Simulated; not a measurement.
# Au4Pb4Na4, PBE: a self-consistent calculation at fixed positions

Program: an electronic-structure code (development build), plane waves with its own PAW datasets. The cell is a known structure type with other elements put in, then strained and with its atoms displaced. It was generated, and needn't be a real material.

## Input

Lengths are in Å, energies in eV and positions fractional. Keys for the starting density, mixing and convergence are left out.

```yaml
crystal:
  lattice:
    - [7.705748, 0.022085, -0.095348]
    - [0.023893, 8.458593, -0.141065]
    - [-0.057775, -0.079009, 4.651185]
  atoms:
    - { symbol: Au, position: [0.153125, 0.355301, 0.205] }
    - { symbol: Au, position: [0.813934, 0.600322, 0.781606] }
    - { symbol: Au, position: [0.706938, 0.120288, 0.265722] }
    - { symbol: Au, position: [0.304342, 0.8706, 0.785472] }
    - { symbol: Pb, position: [0.325172, 0.06857, 0.263032] }
    - { symbol: Pb, position: [0.648992, 0.947046, 0.746938] }
    - { symbol: Pb, position: [0.833795, 0.423271, 0.254031] }
    - { symbol: Pb, position: [0.130221, 0.56727, 0.823447] }
    - { symbol: Na, position: [0.47992, 0.678564, 0.224596] }
    - { symbol: Na, position: [0.518525, 0.350946, 0.745824] }
    - { symbol: Na, position: [0.985557, 0.840156, 0.27715] }
    - { symbol: Na, position: [0.02741, 0.159238, 0.727954] }
kpoints:
  mp_grid: { grid: [3, 2, 4], shift: [0.5, 0.5, 0.0] }
magnetization:
  spin_polarized: false
scf:
  occupations: { method: fermi_dirac }
  lower_state_search: "off"
hamiltonian:
  pseudopotentials: { kind: paw }
  xc: pbe
basis:
  ecutwfc: 420
```

## Result

- Free energy: -106169.6374 eV per cell, -8847.4698 eV per atom (its zero depends on the PAW datasets)
- Energy extrapolated to zero smearing: -106169.5653 eV per cell
- Valence electrons: 168
- k-points at the start of the run: 12
- Spin: not polarised

Electrons near each atom are the smooth valence density's integral over a sphere (radii in Å: Au 1.40, Pb 1.40, Na 1.40). The spheres may overlap, only waves up to 11 Å⁻¹ are summed, and the values aren't ionic charges.

| Atom | Electrons |
|---|---|
| Au 1 | 18.02 |
| Au 2 | 18.00 |
| Au 3 | 17.89 |
| Au 4 | 17.88 |
| Pb 5 | 12.09 |
| Pb 6 | 12.09 |
| Pb 7 | 12.24 |
| Pb 8 | 12.26 |
| Na 9 | 8.24 |
| Na 10 | 8.23 |
| Na 11 | 8.25 |
| Na 12 | 8.29 |

Long-wave Fourier components of the smooth valence density, as its integral over the cell times exp(-iG·r), in electrons:

| h k l | d, Å | Re | Im |
|---|---|---|---|
| 0 1 0 | 8.455 | 1.03 | -3.85 |
| 1 0 0 | 7.704 | 8.04 | 1.99 |
| 1 1 0 | 5.709 | -21.5 | -10.1 |
| 1 -1 0 | 5.680 | -27.9 | -0.42 |
| 0 0 1 | 4.648 | 11.2 | -0.92 |
| 0 2 0 | 4.227 | 14.1 | 0.87 |
| 0 1 -1 | 4.132 | 20.4 | 8.90 |
| 1 0 -1 | 4.024 | 1.56 | -4.26 |
| 0 1 1 | 4.017 | -39.4 | 1.12 |
| 1 0 1 | 3.937 | 3.89 | -11.5 |
| 2 0 0 | 3.852 | -23.1 | -5.01 |
| 1 2 0 | 3.714 | 24.1 | 8.53 |
| 1 -2 0 | 3.698 | -23.8 | 9.94 |
| 1 1 -1 | 3.679 | -12.2 | -1.26 |

This state isn't known to be the ground state.
